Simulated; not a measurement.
# Te4Sc4, r2SCAN: a self-consistent calculation at fixed positions

Program: an electronic-structure code (development build), plane waves with its own PAW datasets. The cell is strained, with displaced atoms. It was generated, and needn't be a real material.

## Input

Lengths are in Å, energies in eV and positions fractional. Keys for the starting density, mixing and convergence are left out.

```yaml
crystal:
  lattice:
    - [4.117739, -0.038572, -0.081076]
    - [-2.092274, 3.515554, 0.010594]
    - [-0.269178, -0.114797, 13.411982]
  atoms:
    - { symbol: Te, position: [0.337192, 0.663679, 0.245094] }
    - { symbol: Te, position: [0.615198, 0.322266, 0.740544] }
    - { symbol: Te, position: [0.028255, 0.994005, 0.005286] }
    - { symbol: Te, position: [0.026574, 0.012659, 0.503176] }
    - { symbol: Sc, position: [0.296521, 0.678029, 0.62431] }
    - { symbol: Sc, position: [0.685906, 0.319487, 0.120204] }
    - { symbol: Sc, position: [0.367223, 0.719303, 0.881634] }
    - { symbol: Sc, position: [0.663909, 0.31047, 0.376009] }
kpoints:
  mp_grid: { grid: [5, 5, 2], shift: [0.0, 0.0, 0.5] }
magnetization:
  spin_polarized: false
scf:
  occupations: { method: fermi_dirac }
  lower_state_search: "off"
hamiltonian:
  pseudopotentials: { kind: paw }
  xc: r2scan
basis:
  ecutwfc: 500
```

## Result

- Free energy: -36551.5968 eV per cell, -4568.9496 eV per atom (its zero depends on the PAW datasets)
- Energy extrapolated to zero smearing: -36551.5211 eV per cell
- Valence electrons: 108
- k-points at the start of the run: 25
- Spin: not polarised

Electrons near each atom are the smooth valence density's integral over a sphere (radii in Å: Te 1.40, Sc 1.40). The spheres may overlap, only waves up to 11 Å⁻¹ are summed, and the values aren't ionic charges.

| Atom | Electrons |
|---|---|
| Te 1 | 14.35 |
| Te 2 | 14.35 |
| Te 3 | 14.42 |
| Te 4 | 14.39 |
| Sc 5 | 9.68 |
| Sc 6 | 9.66 |
| Sc 7 | 9.53 |
| Sc 8 | 9.53 |

Long-wave Fourier components of the smooth valence density, as the integral over the cell of the density times exp(-iG·r), in electrons:

| h k l | d, Å | Re | Im |
|---|---|---|---|
| 0 0 1 | 13.402 | 0.00 | -0.30 |
| 0 0 2 | 6.701 | 1.62 | -4.10 |
| 0 0 3 | 4.468 | 2.15 | -0.20 |
| 1 -1 0 | 3.577 | -5.42 | -4.57 |
| 1 0 0 | 3.516 | -5.84 | -5.17 |
| 0 1 0 | 3.495 | 1.04 | -0.57 |
| 1 -1 -1 | 3.478 | -4.79 | -1.18 |
| 1 0 -1 | 3.438 | -2.20 | 3.34 |
| 1 -1 1 | 3.434 | 4.73 | 2.11 |
| 0 1 -1 | 3.397 | 0.62 | 1.14 |
| 0 1 1 | 3.368 | 1.39 | 4.07 |
| 1 0 1 | 3.366 | -0.24 | -2.06 |
| 0 0 4 | 3.351 | 13.6 | 1.91 |
| 1 -1 -2 | 3.189 | 27.3 | -3.10 |

This state isn't known to be the ground state.
